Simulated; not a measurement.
# Rb2B2H8, BLYP: a self-consistent calculation at fixed positions

Program: an electronic-structure code (development build), plane waves with its own PAW datasets. The cell is strained, with displaced atoms. It was generated, and needn't be a real material.

## Input

Lengths are in Å, energies in eV and positions fractional. Keys for the starting density, mixing and convergence are left out.

```yaml
crystal:
  lattice:
    - [-0.001303, 4.996618, 0.000813]
    - [5.003053, -0.001303, -0.000972]
    - [2.501634, 2.497023, -3.902938]
  atoms:
    - { symbol: Rb, position: [0.232396, 0.233195, 0.538529] }
    - { symbol: Rb, position: [0.773478, 0.767987, 0.463463] }
    - { symbol: B, position: [0.496439, 0.99827, 0.004269] }
    - { symbol: B, position: [0.00078, 0.509431, 0.995671] }
    - { symbol: H, position: [0.454916, 0.205273, 0.8414] }
    - { symbol: H, position: [0.797186, 0.299443, 0.160371] }
    - { symbol: H, position: [0.709542, 0.946339, 0.848533] }
    - { symbol: H, position: [0.041373, 0.542858, 0.162657] }
    - { symbol: H, position: [0.547482, 0.045472, 0.158308] }
    - { symbol: H, position: [0.196618, 0.452078, 0.85044] }
    - { symbol: H, position: [0.293335, 0.794508, 0.157864] }
    - { symbol: H, position: [0.964206, 0.699793, 0.834657] }
kpoints:
  mp_grid: { grid: [4, 4, 5], shift: [0.5, 0.0, 0.0] }
magnetization:
  spin_polarized: false
scf:
  occupations: { method: fermi_dirac }
  lower_state_search: "off"
hamiltonian:
  pseudopotentials: { kind: paw }
  xc: blyp
basis:
  ecutwfc: 420
```

## Result

- Free energy: -6998.6179 eV per cell, -583.2182 eV per atom (its zero depends on the PAW datasets)
- Energy extrapolated to zero smearing: -6998.6179 eV per cell
- Valence electrons: 32
- k-points at the start of the run: 40
- Spin: not polarised

Electrons near each atom are the smooth valence density's integral over a sphere (radii in Å: Rb 1.40, B 1.15, H 0.66). The spheres may overlap, only waves up to 11 Å⁻¹ are summed, and the values aren't ionic charges.

| Atom | Electrons |
|---|---|
| Rb 1 | 7.59 |
| Rb 2 | 7.59 |
| B 3 | 4.32 |
| B 4 | 4.45 |
| H 5 | 0.93 |
| H 6 | 0.92 |
| H 7 | 0.90 |
| H 8 | 0.94 |
| H 9 | 0.94 |
| H 10 | 0.95 |
| H 11 | 0.94 |
| H 12 | 0.99 |

Long-wave Fourier components of the smooth valence density, as its integral over the cell times exp(-iG·r), in electrons:

| h k l | d, Å | Re | Im |
|---|---|---|---|
| 0 1 1 | 4.213 | 1.40 | 0.01 |
| 0 1 0 | 4.211 | 1.19 | 0.16 |
| 1 0 0 | 4.209 | 1.61 | -0.09 |
| 1 0 1 | 4.208 | 1.30 | 0.05 |
| 0 0 1 | 3.903 | -2.85 | 0.02 |
| 1 -1 0 | 3.536 | 2.96 | -0.29 |
| 1 1 1 | 3.534 | 2.97 | -0.21 |
| 1 -1 -1 | 2.621 | -10.6 | -2.24 |
| 1 -1 1 | 2.620 | -10.6 | 2.41 |
| 1 1 2 | 2.620 | -10.7 | -1.99 |
| 1 1 0 | 2.620 | -10.6 | 2.44 |
| 0 2 1 | 2.502 | 8.79 | -0.20 |
| 2 0 1 | 2.498 | 8.71 | -0.23 |
| 0 1 2 | 2.309 | -1.87 | -0.08 |

This state isn't known to be the ground state.
